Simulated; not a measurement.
# O2CPNH6, revPBE: a self-consistent calculation at fixed positions

Program: an electronic-structure code (development build), plane waves with its own PAW datasets. The system is an isolated atom, molecule or cluster in a periodic box.

## Input

Lengths are in Å, energies in eV and positions fractional. Keys for the starting density, mixing and convergence are left out.

```yaml
crystal:
  lattice:
    - [12.012704, 0.0, 0.0]
    - [0.0, 13.346133, 0.0]
    - [0.0, 0.0, 16.225434]
  atoms:
    - { symbol: O, position: [0.468847008, 0.525363936, 0.445790891] }
    - { symbol: C, position: [0.493644131, 0.485487471, 0.362976343] }
    - { symbol: P, position: [0.469212015, 0.425510788, 0.505436834] }
    - { symbol: O, position: [0.521045028, 0.486972726, 0.5971009] }
    - { symbol: "N", position: [0.440161061, 0.550210318, 0.627319083] }
    - { symbol: H, position: [0.496854451, 0.54672576, 0.315526012] }
    - { symbol: H, position: [0.573822291, 0.450672874, 0.358013739] }
    - { symbol: H, position: [0.426177709, 0.430330903, 0.341214728] }
    - { symbol: H, position: [0.560928205, 0.383597739, 0.482962228] }
    - { symbol: H, position: [0.441726645, 0.616402261, 0.591630821] }
    - { symbol: H, position: [0.452702315, 0.560128159, 0.684473988] }
kpoints:
  mp_grid: { grid: [1, 1, 1], shift: [0.0, 0.0, 0.0] }
magnetization:
  spin_polarized: false
scf:
  occupations: { method: gaussian, width: 0.014 }
  lower_state_search: "off"
hamiltonian:
  pseudopotentials: { kind: paw }
  xc: revpbe
basis:
  ecutwfc: 420
```

## Result

- Free energy: -2625.7716 eV per cell, -238.7065 eV per atom (its zero depends on the PAW datasets)
- Energy extrapolated to zero smearing: -2625.7716 eV per cell
- Valence electrons: 32
- k-points at the start of the run: 1
- Spin: not polarised

Electrons near each atom are the smooth valence density's integral over a sphere (radii in Å: O 0.95, C 1.06, P 1.39, N 1.02, H 0.66). The spheres may overlap, only waves up to 11 Å⁻¹ are summed, and the values aren't ionic charges.

| Atom | Electrons |
|---|---|
| O 1 | 5.88 |
| C 2 | 4.57 |
| P 3 | 5.88 |
| O 4 | 5.85 |
| N 5 | 5.61 |
| H 6 | 0.84 |
| H 7 | 0.91 |
| H 8 | 0.82 |
| H 9 | 0.88 |
| H 10 | 0.90 |
| H 11 | 1.11 |

Long-wave Fourier components of the smooth valence density, as its integral over the cell times exp(-iG·r), in electrons:

| h k l | d, Å | Re | Im |
|---|---|---|---|
| 0 0 1 | 16.225 | -25.1 | 1.10 |
| 0 1 0 | 13.346 | -29.6 | -0.62 |
| 1 0 0 | 12.013 | -29.9 | -3.57 |
| 0 1 1 | 10.307 | 21.5 | 0.08 |
| 0 1 -1 | 10.307 | 24.7 | 1.93 |
| 1 0 1 | 9.655 | 24.2 | 1.83 |
| 1 0 -1 | 9.655 | 22.7 | 3.63 |
| 1 1 0 | 8.929 | 28.5 | 3.75 |
| 1 -1 0 | 8.929 | 26.9 | 2.70 |
| 0 0 2 | 8.113 | 9.64 | -2.17 |
| 1 1 1 | 7.822 | -21.5 | -2.05 |
| 1 1 -1 | 7.822 | -23.0 | -4.65 |
| 1 -1 1 | 7.822 | -23.2 | -1.40 |
| 1 -1 -1 | 7.822 | -19.0 | -1.76 |

This state isn't known to be the ground state.
